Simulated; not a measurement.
# Cu2Se4ZnBi, a composed functional: a self-consistent calculation at fixed positions

Program: an electronic-structure code (development build), plane waves with its own PAW datasets. The cell is a crystal's, with a point defect. It was generated, and needn't be a real material.

## Input

Lengths are in Å, energies in eV and positions fractional. Keys for the starting density, mixing and convergence are left out.

```yaml
crystal:
  lattice:
    - [-0.137658, 5.690478, -0.049455]
    - [5.88525, -0.137658, -0.027162]
    - [2.900534, 2.825093, -5.712255]
  atoms:
    - { symbol: Cu, position: [0.227661, 0.735718, 0.505426] }
    - { symbol: Cu, position: [0.757107, 0.241163, 0.494223] }
    - { symbol: Se, position: [0.490554, 0.496561, 0.006024] }
    - { symbol: Zn, position: [0.007789, 0.989774, 0.018714] }
    - { symbol: Se, position: [0.381504, 0.371447, 0.750535] }
    - { symbol: Se, position: [0.613731, 0.155126, 0.24868] }
    - { symbol: Se, position: [0.871706, 0.86065, 0.754475] }
    - { symbol: Bi, position: [0.114139, 0.616238, 0.260744] }
kpoints:
  mp_grid: { grid: [4, 4, 3], shift: [0.5, 0.5, 0.0] }
magnetization:
  spin_polarized: false
scf:
  occupations: { method: fermi_dirac }
  lower_state_search: "off"
hamiltonian:
  pseudopotentials: { kind: paw }
  xc: { exchange: r2scan, correlation: pbesol }
basis:
  ecutwfc: 500
```

## Result

- Free energy: -50962.7521 eV per cell, -6370.3440 eV per atom (its zero depends on the PAW datasets)
- Energy extrapolated to zero smearing: -50962.6933 eV per cell
- Valence electrons: 129
- k-points at the start of the run: 24
- Spin: not polarised

Electrons near each atom are the smooth valence density's integral over a sphere (radii in Å: Cu 1.40, Se 1.40, Zn 1.40, Bi 1.40). The spheres may overlap, only waves up to 11 Å⁻¹ are summed, and the values aren't ionic charges.

| Atom | Electrons |
|---|---|
| Cu 1 | 18.55 |
| Cu 2 | 18.62 |
| Se 3 | 15.14 |
| Zn 4 | 11.27 |
| Se 5 | 15.10 |
| Se 6 | 15.10 |
| Se 7 | 15.09 |
| Bi 8 | 13.21 |

Long-wave Fourier components of the smooth valence density, as its integral over the cell times exp(-iG·r), in electrons:

| h k l | d, Å | Re | Im |
|---|---|---|---|
| 0 0 1 | 5.673 | -10.7 | 0.11 |
| 0 1 1 | 5.242 | -7.21 | -0.44 |
| 0 1 0 | 5.199 | -5.63 | -2.66 |
| 1 0 1 | 5.119 | -5.06 | -0.24 |
| 1 0 0 | 5.047 | -2.23 | 0.77 |
| 1 -1 0 | 4.188 | -7.63 | -4.98 |
| 1 1 1 | 3.993 | -12.7 | -5.96 |
| 1 -1 1 | 3.379 | 50.1 | 40.6 |
| 1 -1 -1 | 3.360 | 53.2 | -43.3 |
| 1 1 2 | 3.295 | 49.1 | -41.2 |
| 1 1 0 | 3.236 | 48.9 | 47.1 |
| 0 1 2 | 3.195 | -1.79 | 1.90 |
| 1 0 2 | 3.175 | 1.16 | -3.29 |
| 0 1 -1 | 3.167 | 3.94 | 1.50 |

This state isn't known to be the ground state.
